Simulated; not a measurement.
# BO4GeLi, PBE0: a self-consistent calculation at fixed positions

Program: an electronic-structure code (development build), plane waves with its own PAW datasets. The cell matches entry 4001743 of the Crystallography Open Database, at 0.970 times its volume per atom.

## Input

Lengths are in Å, energies in eV and positions fractional. Keys for the starting density, mixing and convergence are left out.

```yaml
crystal:
  lattice:
    - [0.0, 4.456531, 0.0]
    - [4.456531, 0.0, 0.0]
    - [2.228266, 2.228266, -3.415955]
  atoms:
    - { symbol: B, position: [0.75, 0.25, 0.5] }
    - { symbol: O, position: [0.4177, 0.3012, 0.7358] }
    - { symbol: O, position: [0.6988, 0.1535, 0.2642] }
    - { symbol: O, position: [0.8465, 0.963, 0.7358] }
    - { symbol: O, position: [0.037, 0.5823, 0.2642] }
    - { symbol: Ge, position: [0.0, 0.0, 0.0] }
    - { symbol: Li, position: [0.5, 0.5, 0.0] }
kpoints:
  mp_grid: { grid: [3, 3, 3], shift: [0, 0, 0] }
magnetization:
  spin_polarized: false
scf:
  occupations: { method: fermi_dirac, width: 0.0423 }
hamiltonian:
  pseudopotentials: { kind: paw }
  xc: pbe0
basis:
  ecutwfc: 420
```

## Result

The hybrid ran on the mesh above. Its free energy and density were then corrected to a 5×5×5 mesh, by adding the change that a PBE run showed between the two meshes.

- Free energy: -6930.9867 eV per cell, -990.1410 eV per atom (its zero depends on the PAW datasets)
- Valence electrons: 44
- k-points at the start of the run: 6
- Spin: not polarised

Electrons near each atom are the smooth valence density's integral over a sphere (radii in Å: B 1.15, O 0.95, Ge 1.40, Li 1.40). The spheres may overlap, only waves up to 11 Å⁻¹ are summed, and the values aren't ionic charges.

| Atom | Electrons |
|---|---|
| B 1 | 5.22 |
| O 2 | 5.97 |
| O 3 | 5.97 |
| O 4 | 5.97 |
| O 5 | 5.97 |
| Ge 6 | 15.22 |
| Li 7 | 3.56 |

Long-wave Fourier components of the smooth valence density, as its integral over the cell times exp(-iG·r), in electrons:

| h k l | d, Å | Re | Im |
|---|---|---|---|
| 0 1 0 | 3.733 | 10.2 | -6.77 |
| 0 1 1 | 3.733 | 10.2 | 6.77 |
| 1 0 0 | 3.733 | 10.2 | 6.77 |
| 1 0 1 | 3.733 | 10.2 | -6.77 |
| 0 0 1 | 3.416 | 8.99 | 0.00 |
| 1 -1 0 | 3.151 | 8.32 | 0.00 |
| 1 1 1 | 3.151 | 8.32 | 0.00 |
| 1 1 0 | 2.316 | 10.6 | 12.6 |
| 1 1 2 | 2.316 | 10.6 | -12.6 |
| 1 -1 1 | 2.316 | 10.6 | 12.6 |
| 1 -1 -1 | 2.316 | 10.6 | -12.6 |
| 0 2 1 | 2.228 | 0.13 | 0.00 |
| 2 0 1 | 2.228 | 0.13 | 0.00 |
| 0 1 2 | 2.028 | 4.57 | 2.30 |

This state isn't known to be the ground state.
